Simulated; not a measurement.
# ZnAs2Br4, ωPBEh: a self-consistent calculation at fixed positions

Program: an electronic-structure code (development build), plane waves with its own PAW datasets. The cell is a known structure type with other elements put in, then strained and with its atoms displaced. It was generated, and needn't be a real material.

## Input

Lengths are in Å, energies in eV and positions fractional. Keys for the starting density, mixing and convergence are left out.

```yaml
crystal:
  lattice:
    - [2.707689, 4.719182, 0.009866]
    - [-2.706148, 4.718293, 0.010389]
    - [-2.707499, 1.591199, 8.756047]
  atoms:
    - { symbol: Zn, position: [0.000118, 0.00287, 0.000956] }
    - { symbol: As, position: [0.088331, 0.823346, 0.266667] }
    - { symbol: As, position: [0.918839, 0.175505, 0.735996] }
    - { symbol: Br, position: [0.401659, 0.21486, 0.166632] }
    - { symbol: Br, position: [0.619981, 0.768606, 0.839954] }
    - { symbol: Br, position: [0.230966, 0.569167, 0.624602] }
    - { symbol: Br, position: [0.787103, 0.423964, 0.366693] }
kpoints:
  mp_grid: { grid: [3, 3, 1], shift: [0, 0, 0] }
magnetization:
  spin_polarized: false
scf:
  occupations: { method: gaussian, width: 0.0168 }
hamiltonian:
  pseudopotentials: { kind: paw }
  xc: wpbeh
basis:
  ecutwfc: 420
```

## Result

The hybrid ran on the mesh above. Its free energy and density were then corrected to a 4×4×2 mesh, by adding the change that a PBE run showed between the two meshes.

- Free energy: -24169.3605 eV per cell, -3452.7658 eV per atom (its zero depends on the PAW datasets)
- Valence electrons: 70
- k-points at the start of the run: 5
- Spin: not polarised

Electrons near each atom are the smooth valence density's integral over a sphere (radii in Å: Zn 1.40, As 1.40, Br 1.40). The spheres may overlap, only waves up to 11 Å⁻¹ are summed, and the values aren't ionic charges.

| Atom | Electrons |
|---|---|
| Zn 1 | 11.27 |
| As 2 | 13.42 |
| As 3 | 13.41 |
| Br 4 | 5.91 |
| Br 5 | 5.90 |
| Br 6 | 5.92 |
| Br 7 | 5.92 |

Long-wave Fourier components of the smooth valence density, as its integral over the cell times exp(-iG·r), in electrons:

| h k l | d, Å | Re | Im |
|---|---|---|---|
| 0 0 1 | 8.752 | 6.41 | -0.42 |
| 1 1 0 | 4.641 | 25.8 | -0.56 |
| 1 0 0 | 4.625 | 25.2 | -0.07 |
| 0 1 1 | 4.624 | 26.2 | -0.42 |
| 1 1 1 | 4.447 | 14.2 | -0.54 |
| 1 0 -1 | 4.420 | 13.5 | 0.51 |
| 0 1 0 | 4.418 | 13.8 | -0.25 |
| 0 0 2 | 4.376 | -18.1 | 0.41 |
| 1 1 -1 | 3.824 | -8.13 | -0.26 |
| 1 0 1 | 3.823 | -6.58 | 0.88 |
| 0 1 2 | 3.823 | -8.08 | 0.10 |
| 1 1 2 | 3.517 | 2.71 | 0.18 |
| 1 0 -2 | 3.497 | 2.44 | -0.76 |
| 0 1 -1 | 3.496 | 2.47 | 0.12 |

This state isn't known to be the ground state.
